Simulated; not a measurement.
# S3Na6Au2, PBE: a self-consistent calculation at fixed positions

Program: an electronic-structure code (development build), plane waves with its own PAW datasets. The cell is a crystal's, with a point defect. It was generated, and needn't be a real material.

## Input

Lengths are in Å, energies in eV and positions fractional. Keys for the starting density, mixing and convergence are left out.

```yaml
crystal:
  lattice:
    - [3.674657, 2.268595, 5.37612]
    - [-3.749957, 2.130809, 5.482324]
    - [-0.156976, -4.392799, 5.426607]
  atoms:
    - { symbol: S, position: [0.371354, 0.39141, 0.357615] }
    - { symbol: S, position: [0.866767, 0.883778, 0.836182] }
    - { symbol: S, position: [0.620763, 0.63415, 0.646047] }
    - { symbol: Na, position: [0.98829, 0.532629, 0.245845] }
    - { symbol: Na, position: [0.257436, 0.956691, 0.533848] }
    - { symbol: Na, position: [0.529989, 0.239429, 0.963304] }
    - { symbol: Na, position: [0.027863, 0.476165, 0.75994] }
    - { symbol: Na, position: [0.73976, 0.040554, 0.471108] }
    - { symbol: Na, position: [0.472313, 0.7653, 0.020186] }
    - { symbol: Au, position: [0.992319, 0.999468, 0.998316] }
    - { symbol: Au, position: [0.479075, 0.50036, 0.513562] }
kpoints:
  mp_grid: { grid: [3, 3, 3], shift: [0.0, 0.5, 0.0] }
magnetization:
  spin_polarized: true
scf:
  occupations: { method: fermi_dirac, width: 0.0339 }
hamiltonian:
  pseudopotentials: { kind: paw }
  xc: pbe
total_charge: 1
basis:
  ecutwfc: 420
```

## Result

- Free energy: -37935.0186 eV per cell, -3448.6381 eV per atom (its zero depends on the PAW datasets)
- Energy extrapolated to zero smearing: -37935.0183 eV per cell
- Valence electrons: 109
- k-points at the start of the run: 14
- Spin: collinear
- Total spin moment of the cell: about 1.0 μB

Electrons near each atom are the smooth valence density's integral over a sphere (radii in Å: S 1.32, Na 1.40, Au 1.40). The spheres may overlap, only waves up to 11 Å⁻¹ are summed, and the values aren't ionic charges. The spin moments are the program's own, from other spheres that don't overlap.

| Atom | Electrons | Spin moment, μB |
|---|---|---|
| S 1 | 5.75 | 0.03 |
| S 2 | 5.47 | 0.12 |
| S 3 | 5.47 | 0.01 |
| Na 4 | 8.23 | 0.00 |
| Na 5 | 8.28 | 0.00 |
| Na 6 | 8.26 | 0.00 |
| Na 7 | 8.26 | 0.01 |
| Na 8 | 8.30 | 0.01 |
| Na 9 | 8.27 | 0.01 |
| Au 10 | 17.89 | 0.07 |
| Au 11 | 18.34 | 0.01 |

Long-wave Fourier components of the smooth valence density, as its integral over the cell times exp(-iG·r), in electrons:

| h k l | d, Å | Re | Im |
|---|---|---|---|
| 0 0 1 | 6.104 | -2.86 | 7.20 |
| 1 0 0 | 6.040 | -4.45 | 1.56 |
| 0 1 0 | 5.980 | -2.51 | 4.69 |
| 1 1 1 | 5.427 | 2.35 | 2.14 |
| 0 1 1 | 5.174 | 20.6 | 3.69 |
| 1 1 0 | 5.125 | 21.3 | 8.80 |
| 1 0 1 | 4.954 | 20.0 | 5.13 |
| 1 0 -1 | 3.842 | 21.9 | 3.93 |
| 0 1 -1 | 3.720 | 20.4 | -0.68 |
| 1 -1 0 | 3.709 | 16.0 | 3.88 |
| 1 2 1 | 3.469 | 23.7 | 2.13 |
| 1 1 2 | 3.460 | 24.4 | -2.71 |
| 2 1 1 | 3.422 | 26.9 | 3.26 |
| 1 -1 -1 | 3.235 | -2.25 | -4.76 |

This state isn't known to be the ground state.
